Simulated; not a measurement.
# ZrIr4, PBE: a self-consistent calculation at fixed positions

Program: an electronic-structure code (development build), plane waves with its own PAW datasets. The cell is a crystal's, with a point defect. It was generated, and needn't be a real material.

## Input

Lengths are in Å, energies in eV and positions fractional. Keys for the starting density, mixing and convergence are left out.

```yaml
crystal:
  lattice:
    - [0.098962, 3.753901, 3.563761]
    - [3.632489, 0.087689, 3.575035]
    - [3.674123, 3.806809, 0.046054]
  atoms:
    - { symbol: Zr, position: [0.257112, 0.316136, 0.248514] }
    - { symbol: Ir, position: [0.678861, 0.575644, 0.600695] }
    - { symbol: Ir, position: [0.155445, 0.637186, 0.581333] }
    - { symbol: Ir, position: [0.6101, 0.656284, 0.120036] }
    - { symbol: Ir, position: [0.651208, 0.144433, 0.559065] }
kpoints:
  mp_grid: { grid: [5, 4, 4], shift: [0.5, 0.0, 0.5] }
magnetization:
  spin_polarized: false
scf:
  occupations: { method: fermi_dirac }
  lower_state_search: "off"
hamiltonian:
  pseudopotentials: { kind: paw }
  xc: pbe
basis:
  ecutwfc: 420
```

## Result

- Free energy: -51924.0244 eV per cell, -10384.8049 eV per atom (its zero depends on the PAW datasets)
- Energy extrapolated to zero smearing: -51923.9378 eV per cell
- Valence electrons: 80
- k-points at the start of the run: 40
- Spin: not polarised

Electrons near each atom are the smooth valence density's integral over a sphere (radii in Å: Zr 1.40, Ir 1.40). The spheres may overlap, only waves up to 11 Å⁻¹ are summed, and the values aren't ionic charges.

| Atom | Electrons |
|---|---|
| Zr 1 | 10.09 |
| Ir 2 | 16.34 |
| Ir 3 | 16.45 |
| Ir 4 | 16.40 |
| Ir 5 | 16.36 |

Long-wave Fourier components of the smooth valence density, as its integral over the cell times exp(-iG·r), in electrons:

| h k l | d, Å | Re | Im |
|---|---|---|---|
| 1 1 1 | 4.276 | -15.1 | -10.3 |
| 0 0 1 | 4.202 | -23.9 | 1.60 |
| 0 1 0 | 4.144 | -21.9 | 8.58 |
| 1 0 0 | 4.125 | -15.7 | 11.3 |
| 1 0 1 | 3.734 | -8.96 | 0.68 |
| 0 1 1 | 3.602 | -0.33 | 3.62 |
| 1 1 0 | 3.546 | -1.39 | 2.24 |
| 1 1 2 | 2.643 | 3.14 | 2.63 |
| 2 1 1 | 2.583 | 4.39 | 0.91 |
| 0 1 -1 | 2.560 | 5.14 | 2.49 |
| 1 2 1 | 2.547 | 3.40 | -9.90 |
| 1 -1 0 | 2.544 | 2.40 | 0.42 |
| 1 0 -1 | 2.507 | 3.12 | -5.33 |
| 2 1 2 | 2.267 | 7.04 | -15.1 |

This state isn't known to be the ground state.
